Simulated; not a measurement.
# Ga6Rh2, PBE: a self-consistent calculation at fixed positions

Program: an electronic-structure code (development build), plane waves with its own PAW datasets. The cell is a known structure type with other elements put in, at an estimated volume. It was generated, and needn't be a real material.

## Input

Lengths are in Å, energies in eV and positions fractional. Keys for the starting density, mixing and convergence are left out.

```yaml
crystal:
  lattice:
    - [5.077327, 0.0, 0.0]
    - [0.0, 5.077327, 0.0]
    - [0.0, 0.0, 5.077327]
  atoms:
    - { symbol: Ga, position: [0.25, 0.0, 0.5] }
    - { symbol: Ga, position: [0.5, 0.75, 0.0] }
    - { symbol: Ga, position: [0.75, 0.0, 0.5] }
    - { symbol: Ga, position: [0.5, 0.25, 0.0] }
    - { symbol: Ga, position: [0.0, 0.5, 0.75] }
    - { symbol: Ga, position: [0.0, 0.5, 0.25] }
    - { symbol: Rh, position: [0.0, 0.0, 0.0] }
    - { symbol: Rh, position: [0.5, 0.5, 0.5] }
kpoints:
  mp_grid: { grid: [4, 4, 4], shift: [0.0, 0.0, 0.0] }
magnetization:
  spin_polarized: false
scf:
  occupations: { method: fermi_dirac }
  lower_state_search: "off"
hamiltonian:
  pseudopotentials: { kind: paw }
  xc: pbe
basis:
  ecutwfc: 420
```

## Result

- Free energy: -35506.5468 eV per cell, -4438.3183 eV per atom (its zero depends on the PAW datasets)
- Energy extrapolated to zero smearing: -35506.5173 eV per cell
- Valence electrons: 112
- k-points at the start of the run: 10
- Spin: not polarised

Electrons near each atom are the smooth valence density's integral over a sphere (radii in Å: Ga 1.40, Rh 1.40). The spheres may overlap, only waves up to 11 Å⁻¹ are summed, and the values aren't ionic charges.

| Atom | Electrons |
|---|---|
| Ga 1 | 12.09 |
| Ga 2 | 12.09 |
| Ga 3 | 12.09 |
| Ga 4 | 12.09 |
| Ga 5 | 12.09 |
| Ga 6 | 12.09 |
| Rh 7 | 16.04 |
| Rh 8 | 16.04 |

Long-wave Fourier components of the smooth valence density, as the integral over the cell of the density times exp(-iG·r), in electrons:

| h k l | d, Å | Re | Im |
|---|---|---|---|
| 0 1 1 | 3.590 | 4.67 | 0.00 |
| 0 1 -1 | 3.590 | 4.67 | 0.00 |
| 1 0 1 | 3.590 | 4.67 | 0.00 |
| 1 0 -1 | 3.590 | 4.67 | 0.00 |
| 1 1 0 | 3.590 | 4.67 | 0.00 |
| 1 -1 0 | 3.590 | 4.67 | 0.00 |
| 0 0 2 | 2.539 | 34.7 | 0.00 |
| 0 2 0 | 2.539 | 34.7 | 0.00 |
| 2 0 0 | 2.539 | 34.7 | 0.00 |
| 0 1 2 | 2.271 | 30.4 | 0.00 |
| 0 1 -2 | 2.271 | 30.4 | 0.00 |
| 0 2 1 | 2.271 | -30.4 | 0.00 |
| 0 2 -1 | 2.271 | -30.4 | 0.00 |
| 1 0 2 | 2.271 | -30.4 | 0.00 |

This state isn't known to be the ground state.
